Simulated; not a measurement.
# O3PbTi, r2SCAN +U with spin-orbit coupling: a self-consistent calculation at fixed positions

Program: an electronic-structure code (development build), plane waves with its own PAW datasets. The cell is strained, with displaced atoms. It was generated, and needn't be a real material.

## Input

Lengths are in Å, energies in eV and positions fractional. Keys for the starting density, mixing and convergence are left out.

```yaml
crystal:
  lattice:
    - [3.81880266, 0.06307598, 0.06103163]
    - [0.06307598, 3.93976352, -0.01995317]
    - [0.06464141, -0.02113332, 4.20683753]
  atoms:
    - { symbol: O, position: [0.49303265, 0.00744277, 0.61871679] }
    - { symbol: O, position: [0.01240511, 0.49495626, 0.60476866] }
    - { symbol: O, position: [0.50015613, 0.51034661, 0.13445252] }
    - { symbol: Pb, position: [0.98406082, 0.00959506, 0.00079569] }
    - { symbol: Ti, position: [0.49775381, 0.5152426, 0.52349259], spin: 1, spin_axis: [0.01536, -0.00502, 0.99987] }
kpoints:
  mp_grid: { grid: [5, 5, 4], shift: [0.0, 0.0, 0.0] }
magnetization:
  noncollinear: true
  spin_orbit: true
scf:
  occupations: { method: fermi_dirac }
hamiltonian:
  pseudopotentials: { kind: paw_fr }
  xc: r2scan
  hubbard:
    projectors: all-electron-ortho-atomic
    sites: [{ species: Ti, l: d, u_eff: 4.38 }]
basis:
  ecutwfc: 500
```

## Result

- Free energy: -16097.2635 eV per cell, -3219.4527 eV per atom (its zero depends on the PAW datasets)
- Energy extrapolated to zero smearing: -16097.2635 eV per cell
- Valence electrons: 44
- k-points at the start of the run: 100
- Spin: spinor wavefunctions, with every site's spin moment under 0.01 μB

Electrons near each atom are the smooth valence density's integral over a sphere (radii in Å: O 0.95, Pb 1.40, Ti 1.40). The spheres may overlap, only waves up to 11 Å⁻¹ are summed, and the values aren't ionic charges.

| Atom | Electrons |
|---|---|
| O 1 | 5.75 |
| O 2 | 5.79 |
| O 3 | 5.85 |
| Pb 4 | 11.84 |
| Ti 5 | 12.44 |

Eigenvalues of the Hubbard occupation matrices (spin and orbital together):

- Ti 5 3d: 0.12 0.12 0.19 0.19 0.20 0.20 0.26 0.26 0.31 0.31

Long-wave Fourier components of the smooth valence density, as the integral over the cell of the density times exp(-iG·r), in electrons:

| h k l | d, Å | Re | Im |
|---|---|---|---|
| 0 0 1 | 4.205 | -3.54 | 4.05 |
| 0 1 0 | 3.938 | -4.25 | 0.18 |
| 1 0 0 | 3.816 | -4.31 | 0.17 |
| 0 1 -1 | 2.890 | 11.0 | -3.17 |
| 1 0 1 | 2.871 | 11.1 | 3.17 |
| 0 1 1 | 2.859 | 11.5 | 1.90 |
| 1 1 0 | 2.786 | 9.20 | -0.33 |
| 1 0 -1 | 2.782 | 10.0 | -0.70 |
| 1 -1 0 | 2.697 | 8.85 | 2.14 |
| 1 1 1 | 2.339 | 7.78 | -6.45 |
| 1 1 -1 | 2.307 | 8.09 | 7.10 |
| 1 -1 1 | 2.301 | 7.81 | -6.37 |
| 1 -1 -1 | 2.240 | 7.38 | 6.79 |
| 0 0 2 | 2.103 | 10.2 | -11.3 |

This state isn't known to be the ground state.
